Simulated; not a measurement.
# Tl6Sb2Hg2, HSE06: a self-consistent calculation at fixed positions

Program: an electronic-structure code (development build), plane waves with its own PAW datasets. The cell is a known structure type with other elements put in, at an estimated volume. It was generated, and needn't be a real material.

## Input

Lengths are in Å, energies in eV and positions fractional. Keys for the starting density, mixing and convergence are left out.

```yaml
crystal:
  lattice:
    - [6.897483, 0.0, 0.0]
    - [-3.365127, 6.033533, 0.0]
    - [-2.126062, -2.159535, 7.254162]
  atoms:
    - { symbol: Tl, position: [0.0761, 0.3345, 0.1901] }
    - { symbol: Tl, position: [0.9239, 0.6655, 0.8099] }
    - { symbol: Tl, position: [0.2883, 0.2543, 0.7368] }
    - { symbol: Tl, position: [0.7117, 0.7457, 0.2632] }
    - { symbol: Tl, position: [0.5024, 0.1401, 0.2804] }
    - { symbol: Tl, position: [0.4976, 0.8599, 0.7196] }
    - { symbol: Sb, position: [0.4546, 0.4375, 0.3312] }
    - { symbol: Sb, position: [0.5454, 0.5625, 0.6688] }
    - { symbol: Hg, position: [0.8822, 0.2511, 0.661] }
    - { symbol: Hg, position: [0.1178, 0.7489, 0.339] }
kpoints:
  mp_grid: { grid: [2, 2, 2], shift: [0, 0, 0] }
magnetization:
  spin_polarized: false
scf:
  occupations: { method: fermi_dirac }
hamiltonian:
  pseudopotentials: { kind: paw }
  xc: hse06
basis:
  ecutwfc: 420
```

## Result

The hybrid ran on the mesh above. Its free energy and density were then corrected to a 3×3×3 mesh, by adding the change that a PBE run showed between the two meshes.

- Free energy: -109277.3665 eV per cell, -10927.7366 eV per atom (its zero depends on the PAW datasets)
- Valence electrons: 148
- k-points at the start of the run: 8
- Spin: not polarised

Electrons near each atom are the smooth valence density's integral over a sphere (radii in Å: Tl 1.40, Sb 1.40, Hg 1.40). The spheres may overlap, only waves up to 11 Å⁻¹ are summed, and the values aren't ionic charges.

| Atom | Electrons |
|---|---|
| Tl 1 | 11.60 |
| Tl 2 | 11.60 |
| Tl 3 | 11.62 |
| Tl 4 | 11.62 |
| Tl 5 | 11.59 |
| Tl 6 | 11.59 |
| Sb 7 | 14.34 |
| Sb 8 | 14.34 |
| Hg 9 | 18.65 |
| Hg 10 | 18.65 |

Long-wave Fourier components of the smooth valence density, as its integral over the cell times exp(-iG·r), in electrons:

| h k l | d, Å | Re | Im |
|---|---|---|---|
| 0 0 1 | 7.254 | -30.3 | 0.00 |
| 1 -1 0 | 5.921 | 7.39 | 0.00 |
| 0 1 0 | 5.783 | -21.3 | 0.00 |
| 1 0 0 | 5.591 | -5.96 | 0.00 |
| 1 0 -1 | 5.535 | 23.6 | 0.00 |
| 0 1 -1 | 5.322 | -3.99 | 0.00 |
| 1 -1 -1 | 4.835 | 15.6 | 0.00 |
| 1 -1 1 | 4.374 | -13.6 | 0.00 |
| 0 1 1 | 4.000 | 13.1 | 0.00 |
| 1 0 1 | 3.797 | -4.95 | 0.00 |
| 1 0 -2 | 3.745 | -4.90 | 0.00 |
| 0 0 2 | 3.627 | -66.8 | 0.00 |
| 0 1 -2 | 3.564 | 33.2 | 0.00 |
| 1 1 -1 | 3.486 | -48.0 | 0.00 |

This state isn't known to be the ground state.
